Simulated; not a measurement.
# O3PdSr2, r2SCAN with spin-orbit coupling: a self-consistent calculation at fixed positions

Program: an electronic-structure code (development build), plane waves with its own PAW datasets. The cell is strained, with displaced atoms. It was generated, and needn't be a real material.

## Input

Lengths are in Å, energies in eV and positions fractional. Keys for the starting density, mixing and convergence are left out.

```yaml
crystal:
  lattice:
    - [-0.005937, 3.510803, -0.07867]
    - [4.180203, -0.006685, 0.051925]
    - [2.003433, 1.89485, -6.642534]
  atoms:
    - { symbol: O, position: [0.996653, 0.50209, 0.996583] }
    - { symbol: Pd, position: [0.996835, 0.028714, 0.99938] }
    - { symbol: O, position: [0.128591, 0.181572, 0.646952] }
    - { symbol: O, position: [0.797234, 0.835283, 0.309611] }
    - { symbol: Sr, position: [0.323018, 0.365317, 0.295688] }
    - { symbol: Sr, position: [0.671698, 0.667413, 0.704552] }
kpoints:
  mp_grid: { grid: [5, 5, 3], shift: [0.5, 0.5, 0.5] }
magnetization:
  noncollinear: true
  spin_orbit: true
scf:
  occupations: { method: cold, width: 0.0254 }
hamiltonian:
  pseudopotentials: { kind: paw_fr }
  xc: r2scan
basis:
  ecutwfc: 500
```

## Result

- Free energy: -15790.8014 eV per cell, -2631.8002 eV per atom (its zero depends on the PAW datasets)
- Energy extrapolated to zero smearing: -15790.8014 eV per cell
- Valence electrons: 56
- k-points at the start of the run: 38
- Spin: spinor wavefunctions, with every site's spin moment under 0.01 μB

Electrons near each atom are the smooth valence density's integral over a sphere (radii in Å: O 0.95, Pd 1.40, Sr 1.40). The spheres may overlap, only waves up to 11 Å⁻¹ are summed, and the values aren't ionic charges.

| Atom | Electrons |
|---|---|
| O 1 | 5.69 |
| Pd 2 | 17.33 |
| O 3 | 5.60 |
| O 4 | 5.61 |
| Sr 5 | 8.10 |
| Sr 6 | 8.05 |

Long-wave Fourier components of the smooth valence density, as the integral over the cell of the density times exp(-iG·r), in electrons:

| h k l | d, Å | Re | Im |
|---|---|---|---|
| 0 0 1 | 6.623 | 11.8 | -0.58 |
| 0 1 0 | 4.014 | 6.15 | -2.00 |
| 0 1 1 | 3.957 | 6.57 | -1.16 |
| 1 0 1 | 3.429 | 14.3 | 2.22 |
| 1 0 0 | 3.355 | 17.2 | 1.36 |
| 0 0 2 | 3.311 | 3.61 | -1.05 |
| 0 1 -1 | 3.074 | 6.87 | -1.20 |
| 0 1 2 | 2.998 | 6.60 | -5.03 |
| 1 0 2 | 2.807 | 15.0 | -3.52 |
| 1 -1 0 | 2.690 | 22.1 | 5.26 |
| 1 0 -1 | 2.690 | 14.3 | -0.53 |
| 1 1 1 | 2.684 | 22.0 | 0.16 |
| 1 -1 1 | 2.537 | 0.84 | -0.07 |
| 1 1 2 | 2.503 | 1.82 | -3.16 |

This state isn't known to be the ground state.
